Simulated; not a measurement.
# K2OsBr6, r2SCAN: a self-consistent calculation at fixed positions

Program: an electronic-structure code (development build), plane waves with its own PAW datasets. The cell is strained, with displaced atoms. It was generated, and needn't be a real material.

## Input

Lengths are in Å, energies in eV and positions fractional. Keys for the starting density, mixing and convergence are left out.

```yaml
crystal:
  lattice:
    - [-0.025725, 5.111353, 5.157293]
    - [5.158229, -0.031977, 5.163545]
    - [5.162403, 5.121779, -0.036151]
  atoms:
    - { symbol: K, position: [0.195988, 0.277436, 0.280453] }
    - { symbol: K, position: [0.761244, 0.753762, 0.767133] }
    - { symbol: Os, position: [0.988738, 0.972148, 0.042448] }
    - { symbol: Br, position: [0.765875, 0.259746, 0.23121] }
    - { symbol: Br, position: [0.245123, 0.806433, 0.171178] }
    - { symbol: Br, position: [0.288945, 0.686189, 0.764227] }
    - { symbol: Br, position: [0.739854, 0.197704, 0.804283] }
    - { symbol: Br, position: [0.255294, 0.309036, 0.708691] }
    - { symbol: Br, position: [0.758158, 0.759297, 0.204802] }
kpoints:
  mp_grid: { grid: [3, 3, 3], shift: [0.5, 0.0, 0.5] }
magnetization:
  spin_polarized: false
scf:
  occupations: { method: fermi_dirac }
  lower_state_search: "off"
hamiltonian:
  pseudopotentials: { kind: paw }
  xc: r2scan
basis:
  ecutwfc: 500
```

## Result

- Free energy: -31245.4286 eV per cell, -3471.7143 eV per atom (its zero depends on the PAW datasets)
- Energy extrapolated to zero smearing: -31245.2965 eV per cell
- Valence electrons: 76
- k-points at the start of the run: 14
- Spin: not polarised

Electrons near each atom are the smooth valence density's integral over a sphere (radii in Å: K 1.40, Os 1.40, Br 1.40). The spheres may overlap, only waves up to 11 Å⁻¹ are summed, and the values aren't ionic charges.

| Atom | Electrons |
|---|---|
| K 1 | 7.79 |
| K 2 | 7.80 |
| Os 3 | 15.14 |
| Br 4 | 6.12 |
| Br 5 | 6.67 |
| Br 6 | 6.04 |
| Br 7 | 6.15 |
| Br 8 | 6.02 |
| Br 9 | 6.24 |

Long-wave Fourier components of the smooth valence density, as the integral over the cell of the density times exp(-iG·r), in electrons:

| h k l | d, Å | Re | Im |
|---|---|---|---|
| 0 0 1 | 5.979 | 18.3 | -2.75 |
| 0 1 0 | 5.973 | 11.7 | 2.16 |
| 1 0 0 | 5.963 | 15.6 | 1.46 |
| 1 1 1 | 5.924 | 10.5 | 0.00 |
| 1 1 0 | 5.178 | 8.61 | 5.66 |
| 0 1 1 | 5.173 | 9.65 | 1.57 |
| 1 0 1 | 5.132 | 9.74 | -2.69 |
| 1 0 -1 | 3.670 | 12.9 | 10.5 |
| 0 1 -1 | 3.660 | 16.1 | 10.4 |
| 1 -1 0 | 3.651 | 14.7 | 4.87 |
| 1 2 1 | 3.649 | 14.6 | 0.06 |
| 1 1 2 | 3.636 | 14.2 | -5.39 |
| 2 1 1 | 3.630 | 14.1 | -1.47 |
| 1 1 -1 | 3.131 | 16.5 | 4.43 |

This state isn't known to be the ground state.
